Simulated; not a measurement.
# O6NbLaBa2, PBEsol: a self-consistent calculation at fixed positions

Program: an electronic-structure code (development build), plane waves with its own PAW datasets. The cell is a slab in vacuum. It was generated, and needn't be a real material.

## Input

Lengths are in Å, energies in eV and positions fractional. Keys for the starting density, mixing and convergence are left out.

```yaml
crystal:
  lattice:
    - [6.177445, 0.0, 0.0]
    - [3.072039, 5.38605, 0.0]
    - [0.0, 0.0, 21.36488133]
  atoms:
    - { symbol: O, position: [0.361632, 0.326961, 0.43311783] }
    - { symbol: O, position: [0.895163, 0.991675, 0.51856521] }
    - { symbol: Nb, position: [0.745424, 0.772326, 0.60215084] }
    - { symbol: La, position: [0.107952, 0.175607, 0.49170027] }
    - { symbol: Ba, position: [0.780458, 0.767467, 0.41686579] }
    - { symbol: Ba, position: [0.443507, 0.490403, 0.55566411] }
    - { symbol: O, position: [0.29782, 0.814999, 0.39784916] }
    - { symbol: O, position: [0.527868, 0.996282, 0.54555412] }
    - { symbol: O, position: [0.955272, 0.484148, 0.55946183] }
    - { symbol: O, position: [0.831076, 0.290458, 0.41045057] }
kpoints:
  mp_grid: { grid: [4, 4, 1], shift: [0.0, 0.5, 0.0] }
magnetization:
  spin_polarized: false
scf:
  occupations: { method: cold, width: 0.0153 }
  lower_state_search: "off"
hamiltonian:
  pseudopotentials: { kind: paw }
  xc: pbesol
efield:
  axis: 3
  dipole_correction: true
  amplitude: 0.171
basis:
  ecutwfc: 420
```

## Result

- Free energy: -25743.7565 eV per cell, -2574.3757 eV per atom (its zero depends on the PAW datasets)
- Energy extrapolated to zero smearing: -25743.7565 eV per cell
- Valence electrons: 80
- k-points at the start of the run: 8
- Spin: not polarised

Electrons near each atom are the smooth valence density's integral over a sphere (radii in Å: O 0.95, Nb 1.40, La 1.40, Ba 1.40). The spheres may overlap, only waves up to 11 Å⁻¹ are summed, and the values aren't ionic charges.

| Atom | Electrons |
|---|---|
| O 1 | 5.33 |
| O 2 | 5.51 |
| Nb 3 | 11.83 |
| La 4 | 8.47 |
| Ba 5 | 7.29 |
| Ba 6 | 7.32 |
| O 7 | 5.27 |
| O 8 | 5.65 |
| O 9 | 5.73 |
| O 10 | 5.38 |

Long-wave Fourier components of the smooth valence density, as its integral over the cell times exp(-iG·r), in electrons:

| h k l | d, Å | Re | Im |
|---|---|---|---|
| 0 0 1 | 21.365 | -71.1 | 0.73 |
| 0 0 2 | 10.682 | 48.0 | -1.51 |
| 0 0 3 | 7.122 | -19.7 | 2.74 |
| 0 1 0 | 5.386 | 2.81 | 3.98 |
| 1 0 0 | 5.366 | 2.47 | 10.6 |
| 1 1 0 | 5.352 | -11.7 | -1.63 |
| 0 0 4 | 5.341 | -4.34 | -4.89 |
| 0 1 1 | 5.223 | -7.73 | -2.55 |
| 0 1 -1 | 5.223 | 1.81 | -0.23 |
| 1 0 1 | 5.204 | -8.66 | -9.57 |
| 1 0 -1 | 5.204 | 3.14 | -7.24 |
| 1 1 1 | 5.191 | 6.99 | -6.27 |
| 1 1 -1 | 5.191 | 13.0 | 8.65 |
| 0 1 2 | 4.809 | 11.3 | -3.02 |

This state isn't known to be the ground state.
